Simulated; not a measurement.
# Ba3In2Cl2O5, PBE with spin-orbit coupling: a self-consistent calculation at fixed positions

Program: an electronic-structure code (development build), plane waves with its own PAW datasets. The cell is strained, with displaced atoms. It was generated, and needn't be a real material.

## Input

Lengths are in Å, energies in eV and positions fractional. Keys for the starting density, mixing and convergence are left out.

```yaml
crystal:
  lattice:
    - [-0.044923, 4.24038, 0.05728]
    - [4.297611, -0.044923, 0.006839]
    - [2.106219, 1.929177, -12.451644]
  atoms:
    - { symbol: Ba, position: [0.537682, 0.474509, 0.004617] }
    - { symbol: Ba, position: [0.345902, 0.320027, 0.329222] }
    - { symbol: Ba, position: [0.666005, 0.652014, 0.670146] }
    - { symbol: In, position: [0.084458, 0.069272, 0.835441] }
    - { symbol: In, position: [0.905935, 0.957946, 0.169293] }
    - { symbol: Cl, position: [0.189073, 0.214764, 0.592059] }
    - { symbol: Cl, position: [0.786861, 0.72907, 0.420834] }
    - { symbol: O, position: [0.575742, 0.052266, 0.804169] }
    - { symbol: O, position: [0.091681, 0.561686, 0.822514] }
    - { symbol: O, position: [0.461703, 0.912877, 0.186895] }
    - { symbol: O, position: [0.924872, 0.424214, 0.190988] }
    - { symbol: O, position: [0.012756, 0.015972, 0.99679] }
kpoints:
  mp_grid: { grid: [4, 4, 2], shift: [0.0, 0.0, 0.5] }
magnetization:
  noncollinear: true
  spin_orbit: true
scf:
  occupations: { method: gaussian, width: 0.0142 }
hamiltonian:
  pseudopotentials: { kind: paw_fr }
  xc: pbe
basis:
  ecutwfc: 420
```

## Result

- Free energy: -34071.4579 eV per cell, -2839.2882 eV per atom (its zero depends on the PAW datasets)
- Energy extrapolated to zero smearing: -34071.4579 eV per cell
- Valence electrons: 100
- k-points at the start of the run: 16
- Spin: spinor wavefunctions, with every site's spin moment under 0.01 μB

Electrons near each atom are the smooth valence density's integral over a sphere (radii in Å: Ba 1.40, In 1.40, Cl 1.28, O 0.95). The spheres may overlap, only waves up to 11 Å⁻¹ are summed, and the values aren't ionic charges.

| Atom | Electrons |
|---|---|
| Ba 1 | 7.32 |
| Ba 2 | 7.39 |
| Ba 3 | 7.40 |
| In 4 | 11.75 |
| In 5 | 11.88 |
| Cl 6 | 6.26 |
| Cl 7 | 6.26 |
| O 8 | 5.64 |
| O 9 | 5.63 |
| O 10 | 5.71 |
| O 11 | 5.64 |
| O 12 | 5.67 |

Long-wave Fourier components of the smooth valence density, as its integral over the cell times exp(-iG·r), in electrons:

| h k l | d, Å | Re | Im |
|---|---|---|---|
| 0 0 1 | 12.480 | 16.3 | 0.09 |
| 0 0 2 | 6.240 | -16.6 | -0.17 |
| 0 1 0 | 4.237 | 12.3 | -2.73 |
| 0 1 1 | 4.232 | 12.9 | -1.42 |
| 1 0 0 | 4.197 | 12.3 | 2.51 |
| 1 0 1 | 4.160 | 15.1 | 1.44 |
| 0 0 3 | 4.160 | -16.2 | 1.17 |
| 0 1 -1 | 3.824 | 7.74 | -2.06 |
| 1 0 -1 | 3.819 | 1.41 | -0.73 |
| 0 1 2 | 3.812 | -1.68 | -1.10 |
| 1 0 2 | 3.736 | 6.96 | 0.92 |
| 1 0 -2 | 3.275 | -9.28 | -1.24 |
| 0 1 -2 | 3.263 | -8.44 | 1.34 |
| 0 1 3 | 3.251 | -9.51 | -1.06 |

This state isn't known to be the ground state.
